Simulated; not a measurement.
# Hg2Ca2Ir2, a composed functional: a self-consistent calculation at fixed positions

Program: an electronic-structure code (development build), plane waves with its own PAW datasets. The cell is a known structure type with other elements put in, at an estimated volume. It was generated, and needn't be a real material.

## Input

Lengths are in Å, energies in eV and positions fractional. Keys for the starting density, mixing and convergence are left out.

```yaml
crystal:
  lattice:
    - [4.56857627, 0.0, 0.0]
    - [-2.28428814, 3.95650429, 0.0]
    - [0.0, 0.0, 6.8561223]
  atoms:
    - { symbol: Hg, position: [0.3333, 0.6667, 0.25] }
    - { symbol: Hg, position: [0.6666, 0.3333, 0.75] }
    - { symbol: Ca, position: [0.0, 0.0, 0.0] }
    - { symbol: Ca, position: [0.0, 0.0, 0.5] }
    - { symbol: Ir, position: [0.3333, 0.6667, 0.75], spin: 1.0 }
    - { symbol: Ir, position: [0.6666, 0.3333, 0.25], spin: 1.0 }
kpoints:
  mp_grid: { grid: [3, 3, 2], shift: [0, 0, 0] }
magnetization:
  spin_polarized: true
scf:
  occupations: { method: fermi_dirac }
hamiltonian:
  pseudopotentials: { kind: paw }
  xc:
    exchange: hjs_pbesol
    correlation: pbesol
    exx: { coeff: 0.307, omega: 0.291 }
basis:
  ecutwfc: 420
```

## Result

The hybrid ran on the mesh above. Its free energy and density were then corrected to a 5×5×3 mesh, by adding the change that a PBEsol run showed between the two meshes.

- Free energy: -54729.7726 eV per cell, -9121.6288 eV per atom (its zero depends on the PAW datasets)
- Valence electrons: 94
- k-points at the start of the run: 8
- Spin: collinear
- Total spin moment of the cell: about 0.5 μB

Electrons near each atom are the smooth valence density's integral over a sphere (radii in Å: Hg 1.40, Ca 1.40, Ir 1.40). The spheres may overlap, only waves up to 11 Å⁻¹ are summed, and the values aren't ionic charges. The spin moments are the program's own, from other spheres that don't overlap.

| Atom | Electrons | Spin moment, μB |
|---|---|---|
| Hg 1 | 18.83 | 0.02 |
| Hg 2 | 18.83 | 0.02 |
| Ca 3 | 8.51 | 0.01 |
| Ca 4 | 8.51 | 0.01 |
| Ir 5 | 16.02 | 0.16 |
| Ir 6 | 16.02 | 0.16 |

Long-wave Fourier components of the smooth valence density, as its integral over the cell times exp(-iG·r), in electrons:

| h k l | d, Å | Re | Im |
|---|---|---|---|
| 0 1 0 | 3.957 | -13.9 | 0.00 |
| 1 0 0 | 3.957 | -13.9 | -0.01 |
| 1 -1 0 | 3.957 | -13.9 | -0.01 |
| 0 0 2 | 3.428 | -37.6 | 0.00 |
| 0 1 1 | 3.427 | 4.35 | 0.00 |
| 0 1 -1 | 3.427 | -4.35 | 0.00 |
| 1 0 1 | 3.427 | -4.34 | 0.00 |
| 1 0 -1 | 3.427 | 4.34 | 0.00 |
| 1 -1 1 | 3.427 | 4.34 | 0.00 |
| 1 -1 -1 | 3.427 | -4.34 | 0.00 |
| 0 1 2 | 2.591 | 29.1 | 0.00 |
| 0 1 -2 | 2.591 | 29.1 | 0.00 |
| 1 0 2 | 2.591 | 29.1 | 0.01 |
| 1 0 -2 | 2.591 | 29.1 | 0.01 |

This state isn't known to be the ground state.
